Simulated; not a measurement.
# Sr2InTaO6, BLYP: a self-consistent calculation at fixed positions

Program: an electronic-structure code (development build), plane waves with its own PAW datasets. The cell is strained, with displaced atoms. It was generated, and needn't be a real material.

## Input

Lengths are in Å, energies in eV and positions fractional. Keys for the starting density, mixing and convergence are left out.

```yaml
crystal:
  lattice:
    - [0.022512, 4.109684, 4.084139]
    - [4.150889, -0.018767, 4.125418]
    - [4.148148, 4.148222, -0.016027]
  atoms:
    - { symbol: Sr, position: [0.228889, 0.247, 0.268138] }
    - { symbol: Sr, position: [0.789592, 0.726968, 0.730916] }
    - { symbol: In, position: [0.033659, 0.971292, 0.984557] }
    - { symbol: Ta, position: [0.480059, 0.511733, 0.498075] }
    - { symbol: O, position: [0.728363, 0.263752, 0.204032] }
    - { symbol: O, position: [0.24742, 0.720236, 0.292024] }
    - { symbol: O, position: [0.262667, 0.716669, 0.791374] }
    - { symbol: O, position: [0.762053, 0.20739, 0.754155] }
    - { symbol: O, position: [0.249033, 0.259203, 0.769241] }
    - { symbol: O, position: [0.771183, 0.737727, 0.261568] }
kpoints:
  mp_grid: { grid: [4, 4, 4], shift: [0.0, 0.0, 0.5] }
magnetization:
  spin_polarized: false
scf:
  occupations: { method: fermi_dirac }
  lower_state_search: "off"
hamiltonian:
  pseudopotentials: { kind: paw }
  xc: blyp
basis:
  ecutwfc: 420
```

## Result

- Free energy: -26109.4462 eV per cell, -2610.9446 eV per atom (its zero depends on the PAW datasets)
- Energy extrapolated to zero smearing: -26109.4462 eV per cell
- Valence electrons: 82
- k-points at the start of the run: 32
- Spin: not polarised

Electrons near each atom are the smooth valence density's integral over a sphere (radii in Å: Sr 1.40, In 1.40, Ta 1.40, O 0.95). The spheres may overlap, only waves up to 11 Å⁻¹ are summed, and the values aren't ionic charges.

| Atom | Electrons |
|---|---|
| Sr 1 | 7.98 |
| Sr 2 | 8.00 |
| In 3 | 12.21 |
| Ta 4 | 11.60 |
| O 5 | 5.65 |
| O 6 | 5.84 |
| O 7 | 5.81 |
| O 8 | 5.68 |
| O 9 | 5.74 |
| O 10 | 5.71 |

Long-wave Fourier components of the smooth valence density, as the integral over the cell of the density times exp(-iG·r), in electrons:

| h k l | d, Å | Re | Im |
|---|---|---|---|
| 0 1 0 | 4.793 | -2.28 | 2.24 |
| 0 0 1 | 4.788 | 0.98 | 1.11 |
| 1 1 1 | 4.764 | 1.59 | 0.38 |
| 1 0 0 | 4.729 | 3.24 | -3.26 |
| 0 1 1 | 4.138 | 15.6 | 0.12 |
| 1 0 1 | 4.138 | 15.1 | 1.37 |
| 1 1 0 | 4.112 | 15.7 | 3.48 |
| 0 1 -1 | 2.937 | 13.5 | -3.09 |
| 1 1 2 | 2.933 | 14.6 | -0.38 |
| 1 2 1 | 2.926 | 13.1 | 4.96 |
| 1 -1 0 | 2.919 | 13.0 | -0.86 |
| 1 0 -1 | 2.908 | 12.6 | -1.49 |
| 2 1 1 | 2.897 | 12.7 | 2.62 |
| 1 0 2 | 2.505 | 7.76 | -1.07 |

This state isn't known to be the ground state.
